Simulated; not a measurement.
# Ag2Sn2Si6, a composed functional: a self-consistent calculation at fixed positions

Program: an electronic-structure code (development build), plane waves with its own PAW datasets. The cell is a known structure type with other elements put in, at an estimated volume. It was generated, and needn't be a real material.

## Input

Lengths are in Å, energies in eV and positions fractional. Keys for the starting density, mixing and convergence are left out.

```yaml
crystal:
  lattice:
    - [0.0, -3.469732, 5.062113]
    - [2.864629, -1.957786, -5.062113]
    - [3.709351, 1.957786, 5.062113]
  atoms:
    - { symbol: Ag, position: [0.6383, 0.3617, 0.0851] }
    - { symbol: Ag, position: [0.3617, 0.6383, 0.9149] }
    - { symbol: Sn, position: [0.8488, 0.1512, 0.4536] }
    - { symbol: Sn, position: [0.1512, 0.8488, 0.5464] }
    - { symbol: Si, position: [0.04, 0.557, 0.744] }
    - { symbol: Si, position: [0.443, 0.227, 0.744] }
    - { symbol: Si, position: [0.773, 0.96, 0.744] }
    - { symbol: Si, position: [0.96, 0.443, 0.256] }
    - { symbol: Si, position: [0.557, 0.773, 0.256] }
    - { symbol: Si, position: [0.227, 0.04, 0.256] }
kpoints:
  mp_grid: { grid: [4, 4, 3], shift: [0.0, 0.0, 0.5] }
magnetization:
  spin_polarized: false
scf:
  occupations: { method: methfessel_paxton, width: 0.1172 }
  lower_state_search: "off"
hamiltonian:
  pseudopotentials: { kind: paw }
  xc:
    exchange: { pbe: { weight: 1.0, kappa: 0.712, mu: 0.2469 } }
    correlation: lda
basis:
  ecutwfc: 420
```

## Result

- Free energy: -31433.7286 eV per cell, -3143.3729 eV per atom (its zero depends on the PAW datasets)
- Energy extrapolated to zero smearing: -31433.7260 eV per cell
- Valence electrons: 90
- k-points at the start of the run: 26
- Spin: not polarised

Electrons near each atom are the smooth valence density's integral over a sphere (radii in Å: Ag 1.40, Sn 1.40, Si 1.40). The spheres may overlap, only waves up to 11 Å⁻¹ are summed, and the values aren't ionic charges.

| Atom | Electrons |
|---|---|
| Ag 1 | 18.44 |
| Ag 2 | 18.44 |
| Sn 3 | 13.16 |
| Sn 4 | 13.16 |
| Si 5 | 3.55 |
| Si 6 | 3.55 |
| Si 7 | 3.56 |
| Si 8 | 3.55 |
| Si 9 | 3.55 |
| Si 10 | 3.56 |

Long-wave Fourier components of the smooth valence density, as its integral over the cell times exp(-iG·r), in electrons:

| h k l | d, Å | Re | Im |
|---|---|---|---|
| 0 0 1 | 5.537 | 5.71 | 0.00 |
| 0 1 0 | 5.062 | -7.03 | 0.00 |
| 1 -1 1 | 5.062 | -7.03 | 0.00 |
| 1 0 0 | 5.062 | -7.04 | 0.00 |
| 1 -1 0 | 4.477 | -13.9 | 0.00 |
| 0 1 -1 | 4.477 | -13.9 | 0.00 |
| 1 0 1 | 4.477 | -13.9 | 0.00 |
| 0 1 1 | 3.272 | -38.2 | 0.00 |
| 1 0 -1 | 3.272 | -38.2 | 0.00 |
| 1 -1 2 | 3.272 | -38.2 | 0.00 |
| 1 1 0 | 3.069 | 39.1 | 0.00 |
| 1 -2 1 | 3.069 | 39.1 | 0.00 |
| 2 -1 1 | 3.069 | 39.1 | 0.00 |
| 0 1 -2 | 2.817 | 8.94 | 0.00 |

This state isn't known to be the ground state.
